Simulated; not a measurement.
# Pd, r2SCAN: a self-consistent calculation at fixed positions

Program: an electronic-structure code (development build), plane waves with its own PAW datasets. The system is an isolated atom, molecule or cluster in a periodic box.

## Input

Lengths are in Å, energies in eV and positions fractional. Keys for the starting density, mixing and convergence are left out.

```yaml
crystal:
  lattice:
    - [8.864259, 0.0, 0.0]
    - [0.0, 8.864259, 0.0]
    - [0.0, 0.0, 8.864259]
  atoms:
    - { symbol: Pd, position: [0.5, 0.5, 0.5], spin: 2.0 }
kpoints:
  mp_grid: { grid: [1, 1, 1], shift: [0.0, 0.0, 0.0] }
magnetization:
  spin_polarized: true
scf:
  occupations: { method: gaussian, width: 0.01 }
hamiltonian:
  pseudopotentials: { kind: paw }
  xc: r2scan
basis:
  ecutwfc: 500
```

## Result

- Free energy: -6981.6556 eV per cell, -6981.6556 eV per atom (its zero depends on the PAW datasets)
- Energy extrapolated to zero smearing: -6981.6556 eV per cell
- Valence electrons: 18
- k-points at the start of the run: 1 (the crystal's symmetry wasn't imposed)
- Spin: collinear, with every site's spin moment under 0.01 μB

Electrons near each atom are the smooth valence density's integral over a sphere (radii in Å: Pd 1.40). The spheres may overlap, only waves up to 11 Å⁻¹ are summed, and the values aren't ionic charges.

| Atom | Electrons |
|---|---|
| Pd 1 | 17.03 |

Long-wave Fourier components of the smooth valence density, as its integral over the cell times exp(-iG·r), in electrons:

| h k l | d, Å | Re | Im |
|---|---|---|---|
| 0 0 1 | 8.864 | -17.1 | 0.00 |
| 0 1 0 | 8.864 | -17.1 | 0.00 |
| 1 0 0 | 8.864 | -17.1 | 0.00 |
| 0 1 1 | 6.268 | 16.2 | 0.00 |
| 0 1 -1 | 6.268 | 16.2 | 0.00 |
| 1 0 1 | 6.268 | 16.2 | 0.00 |
| 1 0 -1 | 6.268 | 16.2 | 0.00 |
| 1 1 0 | 6.268 | 16.2 | 0.00 |
| 1 -1 0 | 6.268 | 16.2 | 0.00 |
| 1 1 1 | 5.118 | -15.4 | 0.00 |
| 1 1 -1 | 5.118 | -15.4 | 0.00 |
| 1 -1 1 | 5.118 | -15.4 | 0.00 |
| 1 -1 -1 | 5.118 | -15.4 | 0.00 |
| 0 0 2 | 4.432 | 14.7 | 0.00 |

This state isn't known to be the ground state.
